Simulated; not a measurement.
# MnTaBa2O6, PBE +U: a self-consistent calculation at fixed positions

Program: an electronic-structure code (development build), plane waves with its own PAW datasets. The cell is a known structure type with other elements put in, at an estimated volume. It was generated, and needn't be a real material.

## Input

Lengths are in Å, energies in eV and positions fractional. Keys for the starting density, mixing and convergence are left out.

```yaml
crystal:
  lattice:
    - [0.0, 3.97174041, 3.97174041]
    - [3.97174041, 0.0, 3.97174041]
    - [3.97174041, 3.97174041, 0.0]
  atoms:
    - { symbol: Mn, position: [0.0, 0.0, 0.0], spin: 4.0 }
    - { symbol: Ta, position: [0.5, 0.5, 0.5] }
    - { symbol: Ba, position: [0.25, 0.25, 0.25] }
    - { symbol: Ba, position: [0.75, 0.75, 0.75] }
    - { symbol: O, position: [0.750519897, 0.249480103, 0.249480103] }
    - { symbol: O, position: [0.249480103, 0.750519897, 0.750519897] }
    - { symbol: O, position: [0.249480103, 0.750519897, 0.249480103] }
    - { symbol: O, position: [0.750519897, 0.249480103, 0.750519897] }
    - { symbol: O, position: [0.249480103, 0.249480103, 0.750519897] }
    - { symbol: O, position: [0.750519897, 0.750519897, 0.249480103] }
kpoints:
  mp_grid: { grid: [4, 4, 4], shift: [0.0, 0.0, 0.0] }
magnetization:
  spin_polarized: true
scf:
  occupations: { method: fermi_dirac }
hamiltonian:
  pseudopotentials: { kind: paw }
  xc: pbe
  hubbard:
    projectors: all-electron-ortho-atomic
    sites: [{ species: Mn, l: d, u_eff: 3.75 }]
basis:
  ecutwfc: 420
```

## Result

- Free energy: -29144.3804 eV per cell, -2914.4380 eV per atom (its zero depends on the PAW datasets)
- Energy extrapolated to zero smearing: -29144.3534 eV per cell
- Valence electrons: 84
- k-points at the start of the run: 36 (the crystal's symmetry wasn't imposed)
- Spin: collinear
- Total spin moment of the cell: about 4.0 μB

Electrons near each atom are the smooth valence density's integral over a sphere (radii in Å: Mn 1.40, Ta 1.40, Ba 1.40, O 0.95). The spheres may overlap, only waves up to 11 Å⁻¹ are summed, and the values aren't ionic charges. The spin moments are the program's own, from other spheres that don't overlap.

| Atom | Electrons | Spin moment, μB |
|---|---|---|
| Mn 1 | 15.10 | 3.43 |
| Ta 2 | 11.99 | 0.03 |
| Ba 3 | 7.47 | 0.00 |
| Ba 4 | 7.47 | 0.00 |
| O 5 | 5.76 | -0.02 |
| O 6 | 5.76 | -0.02 |
| O 7 | 5.77 | 0.02 |
| O 8 | 5.77 | 0.02 |
| O 9 | 5.76 | -0.02 |
| O 10 | 5.76 | -0.02 |

Eigenvalues of the Hubbard occupation matrices (spin up; spin down):

- Mn 1 3d: 0.62 0.88 0.99 0.99 0.99; 0.07 0.07 0.07 0.18 0.20

Long-wave Fourier components of the smooth valence density, as its integral over the cell times exp(-iG·r), in electrons:

| h k l | d, Å | Re | Im |
|---|---|---|---|
| 0 1 0 | 4.586 | 3.26 | 0.00 |
| 1 0 0 | 4.586 | 3.26 | 0.00 |
| 0 0 1 | 4.586 | 3.26 | 0.00 |
| 1 1 1 | 4.586 | 3.26 | 0.00 |
| 1 1 0 | 3.972 | 19.9 | 0.00 |
| 0 1 1 | 3.972 | 19.9 | 0.00 |
| 1 0 1 | 3.972 | 19.9 | 0.00 |
| 1 -1 0 | 2.808 | 13.1 | 0.00 |
| 0 1 -1 | 2.808 | 13.1 | 0.00 |
| 1 0 -1 | 2.808 | 13.2 | 0.00 |
| 1 2 1 | 2.808 | 13.2 | 0.00 |
| 2 1 1 | 2.808 | 13.1 | 0.00 |
| 1 1 2 | 2.808 | 13.1 | 0.00 |
| 0 2 1 | 2.395 | 4.00 | 0.00 |

This state isn't known to be the ground state.
